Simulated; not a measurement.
# Cu2Al2S4, PBE: a self-consistent calculation at fixed positions

Program: an electronic-structure code (development build), plane waves with its own PAW datasets. The cell is strained, with displaced atoms. It was generated, and needn't be a real material.

## Input

Lengths are in Å, energies in eV and positions fractional. Keys for the starting density, mixing and convergence are left out.

```yaml
crystal:
  lattice:
    - [0.052132, 5.285646, -0.049966]
    - [5.548689, 0.052132, -0.004957]
    - [2.805263, 2.717809, -5.472926]
  atoms:
    - { symbol: Cu, position: [0.949253, 0.917716, 0.087425], spin: 1, spin_axis: [0.32475, -0.89738, -0.29874] }
    - { symbol: Cu, position: [0.801866, 0.208332, 0.456608], spin: 1, spin_axis: [0.08906, -0.25436, -0.963] }
    - { symbol: Al, position: [0.497661, 0.451275, 0.040757] }
    - { symbol: Al, position: [0.292794, 0.775082, 0.50819] }
    - { symbol: S, position: [0.37135, 0.459708, 0.689921] }
    - { symbol: S, position: [0.60385, 0.167941, 0.222012] }
    - { symbol: S, position: [0.80152, 0.837051, 0.7927] }
    - { symbol: S, position: [0.223856, 0.644698, 0.22715] }
kpoints:
  mp_grid: { grid: [4, 4, 4], shift: [0.5, 0.0, 0.0] }
magnetization:
  noncollinear: true
  spin_orbit: false
scf:
  occupations: { method: fermi_dirac }
hamiltonian:
  pseudopotentials: { kind: paw }
  xc: pbe
basis:
  ecutwfc: 420
```

## Result

- Free energy: -17933.7729 eV per cell, -2241.7216 eV per atom (its zero depends on the PAW datasets)
- Energy extrapolated to zero smearing: -17933.7728 eV per cell
- Valence electrons: 68
- k-points at the start of the run: 32
- Spin: spinor wavefunctions, with every site's spin moment under 0.01 μB

Electrons near each atom are the smooth valence density's integral over a sphere (radii in Å: Cu 1.40, Al 1.40, S 1.32). The spheres may overlap, only waves up to 11 Å⁻¹ are summed, and the values aren't ionic charges.

| Atom | Electrons |
|---|---|
| Cu 1 | 18.36 |
| Cu 2 | 18.34 |
| Al 3 | 3.32 |
| Al 4 | 2.86 |
| S 5 | 5.58 |
| S 6 | 5.83 |
| S 7 | 5.42 |
| S 8 | 5.53 |

Long-wave Fourier components of the smooth valence density, as the integral over the cell of the density times exp(-iG·r), in electrons:

| h k l | d, Å | Re | Im |
|---|---|---|---|
| 0 0 1 | 5.445 | -0.98 | -14.3 |
| 0 1 1 | 4.946 | 5.79 | 12.5 |
| 0 1 0 | 4.940 | 15.2 | -4.54 |
| 1 0 1 | 4.789 | 12.9 | -15.6 |
| 1 0 0 | 4.720 | 15.2 | 19.1 |
| 1 1 1 | 3.864 | -0.47 | -1.34 |
| 1 -1 0 | 3.790 | 2.49 | 8.66 |
| 1 1 2 | 3.173 | 29.3 | -8.67 |
| 1 1 0 | 3.130 | 27.6 | 19.7 |
| 1 -1 1 | 3.129 | 22.9 | -5.65 |
| 1 -1 -1 | 3.093 | 25.3 | -16.4 |
| 0 1 2 | 3.040 | 21.7 | -16.3 |
| 0 1 -1 | 3.035 | 10.2 | 28.3 |
| 1 0 2 | 3.018 | 5.97 | 6.52 |

This state isn't known to be the ground state.
